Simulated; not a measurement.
# Sc4Sb2, a composed functional: a self-consistent calculation at fixed positions

Program: an electronic-structure code (development build), plane waves with its own PAW datasets. The cell matches entry 8100587 of the Crystallography Open Database, at 0.970 times its volume per atom.

## Input

Lengths are in Å, energies in eV and positions fractional. Keys for the starting density, mixing and convergence are left out.

```yaml
crystal:
  lattice:
    - [4.16786053, 0.0, 0.0]
    - [0.0, 4.16786053, 0.0]
    - [0.0, 0.0, 7.7339497]
  atoms:
    - { symbol: Sc, position: [0.75, 0.25, 0.0] }
    - { symbol: Sc, position: [0.25, 0.75, 0.0] }
    - { symbol: Sc, position: [0.25, 0.25, 0.3452] }
    - { symbol: Sc, position: [0.75, 0.75, 0.6548] }
    - { symbol: Sb, position: [0.25, 0.25, 0.71946] }
    - { symbol: Sb, position: [0.75, 0.75, 0.28054] }
kpoints:
  mp_grid: { grid: [4, 4, 3], shift: [0.0, 0.0, 0.5] }
magnetization:
  spin_polarized: false
scf:
  occupations: { method: fermi_dirac }
  lower_state_search: "off"
hamiltonian:
  pseudopotentials: { kind: paw }
  xc: { exchange: { b88: 0.73, rpbe: 0.27 }, correlation: pbe }
basis:
  ecutwfc: 420
```

## Result

- Free energy: -21571.3857 eV per cell, -3595.2309 eV per atom (its zero depends on the PAW datasets)
- Energy extrapolated to zero smearing: -21571.2954 eV per cell
- Valence electrons: 74
- k-points at the start of the run: 12
- Spin: not polarised

Electrons near each atom are the smooth valence density's integral over a sphere (radii in Å: Sc 1.40, Sb 1.40). The spheres may overlap, only waves up to 11 Å⁻¹ are summed, and the values aren't ionic charges.

| Atom | Electrons |
|---|---|
| Sc 1 | 9.66 |
| Sc 2 | 9.66 |
| Sc 3 | 9.51 |
| Sc 4 | 9.51 |
| Sb 5 | 13.37 |
| Sb 6 | 13.37 |

Long-wave Fourier components of the smooth valence density, as its integral over the cell times exp(-iG·r), in electrons:

| h k l | d, Å | Re | Im |
|---|---|---|---|
| 0 0 1 | 7.734 | 3.53 | 0.00 |
| 0 0 2 | 3.867 | -10.1 | 0.00 |
| 0 1 1 | 3.669 | 8.10 | 0.00 |
| 0 1 -1 | 3.669 | -8.10 | 0.00 |
| 1 0 1 | 3.669 | 8.10 | 0.00 |
| 1 0 -1 | 3.669 | -8.10 | 0.00 |
| 1 1 0 | 2.947 | -17.7 | 0.00 |
| 1 -1 0 | 2.947 | 17.7 | 0.00 |
| 0 1 2 | 2.835 | 4.62 | 0.00 |
| 0 1 -2 | 2.835 | -4.62 | 0.00 |
| 1 0 2 | 2.835 | 4.62 | 0.00 |
| 1 0 -2 | 2.835 | -4.62 | 0.00 |
| 1 1 1 | 2.754 | 21.3 | 0.00 |
| 1 1 -1 | 2.754 | 21.3 | 0.00 |

This state isn't known to be the ground state.
